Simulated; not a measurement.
# Pr4In2Ge4, PBE +U: a self-consistent calculation at fixed positions

Program: an electronic-structure code (development build), plane waves with its own PAW datasets. The cell is a known structure type with other elements put in, at an estimated volume. It was generated, and needn't be a real material.

## Input

Lengths are in Å, energies in eV and positions fractional. Keys for the starting density, mixing and convergence are left out.

```yaml
crystal:
  lattice:
    - [7.5577172, 0.0, 0.0]
    - [0.0, 7.5577172, 0.0]
    - [0.0, 0.0, 4.31890337]
  atoms:
    - { symbol: Pr, position: [0.17813, 0.67813, 0.5] }
    - { symbol: Pr, position: [0.32187, 0.17813, 0.5] }
    - { symbol: Pr, position: [0.82187, 0.32187, 0.5] }
    - { symbol: Pr, position: [0.67813, 0.82187, 0.5] }
    - { symbol: In, position: [0.0, 0.0, 0.0] }
    - { symbol: In, position: [0.5, 0.5, 0.0] }
    - { symbol: Ge, position: [0.37847, 0.87847, 0.0] }
    - { symbol: Ge, position: [0.12153, 0.37847, 0.0] }
    - { symbol: Ge, position: [0.62153, 0.12153, 0.0] }
    - { symbol: Ge, position: [0.87847, 0.62153, 0.0] }
kpoints:
  mp_grid: { grid: [3, 3, 4], shift: [0.5, 0.5, 0.0] }
magnetization:
  spin_polarized: true
scf:
  occupations: { method: fermi_dirac }
hamiltonian:
  pseudopotentials: { kind: paw }
  xc: pbe
  hubbard:
    projectors: all-electron-ortho-atomic
    sites: [{ species: Pr, l: f, u_eff: 3.81 }]
basis:
  ecutwfc: 420
```

## Result

- Free energy: -56118.8018 eV per cell, -5611.8802 eV per atom (its zero depends on the PAW datasets)
- Energy extrapolated to zero smearing: -56118.7165 eV per cell
- Valence electrons: 134
- k-points at the start of the run: 19 (the crystal's symmetry wasn't imposed)
- Spin: collinear
- Total spin moment of the cell: about 0.0 μB

Electrons near each atom are the smooth valence density's integral over a sphere (radii in Å: Pr 1.40, In 1.40, Ge 1.40). The spheres may overlap, only waves up to 11 Å⁻¹ are summed, and the values aren't ionic charges. The spin moments are the program's own, from other spheres that don't overlap.

| Atom | Electrons | Spin moment, μB |
|---|---|---|
| Pr 1 | 10.43 | -2.03 |
| Pr 2 | 10.43 | -2.03 |
| Pr 3 | 10.43 | 2.03 |
| Pr 4 | 10.43 | 2.03 |
| In 5 | 11.46 | 0.00 |
| In 6 | 11.46 | 0.00 |
| Ge 7 | 13.05 | 0.00 |
| Ge 8 | 13.05 | 0.00 |
| Ge 9 | 13.05 | 0.00 |
| Ge 10 | 13.05 | 0.00 |

Long-wave Fourier components of the smooth valence density, as its integral over the cell times exp(-iG·r), in electrons:

| h k l | d, Å | Re | Im |
|---|---|---|---|
| 1 1 0 | 5.344 | -11.6 | 0.00 |
| 1 -1 0 | 5.344 | -11.6 | 0.00 |
| 0 0 1 | 4.319 | 32.1 | 0.00 |
| 0 2 0 | 3.779 | 1.73 | 0.00 |
| 2 0 0 | 3.779 | 1.73 | 0.00 |
| 1 2 0 | 3.380 | 10.4 | 0.00 |
| 1 -2 0 | 3.380 | -10.4 | 0.00 |
| 2 1 0 | 3.380 | -10.4 | 0.00 |
| 2 -1 0 | 3.380 | 10.4 | 0.00 |
| 0 2 1 | 2.844 | 28.6 | 0.00 |
| 0 2 -1 | 2.844 | 28.6 | 0.00 |
| 2 0 1 | 2.844 | 28.6 | 0.00 |
| 2 0 -1 | 2.844 | 28.6 | 0.00 |
| 2 2 0 | 2.672 | 20.8 | 0.00 |

This state isn't known to be the ground state. An open f shell has many self-consistent states, and a run often ends in a higher one.
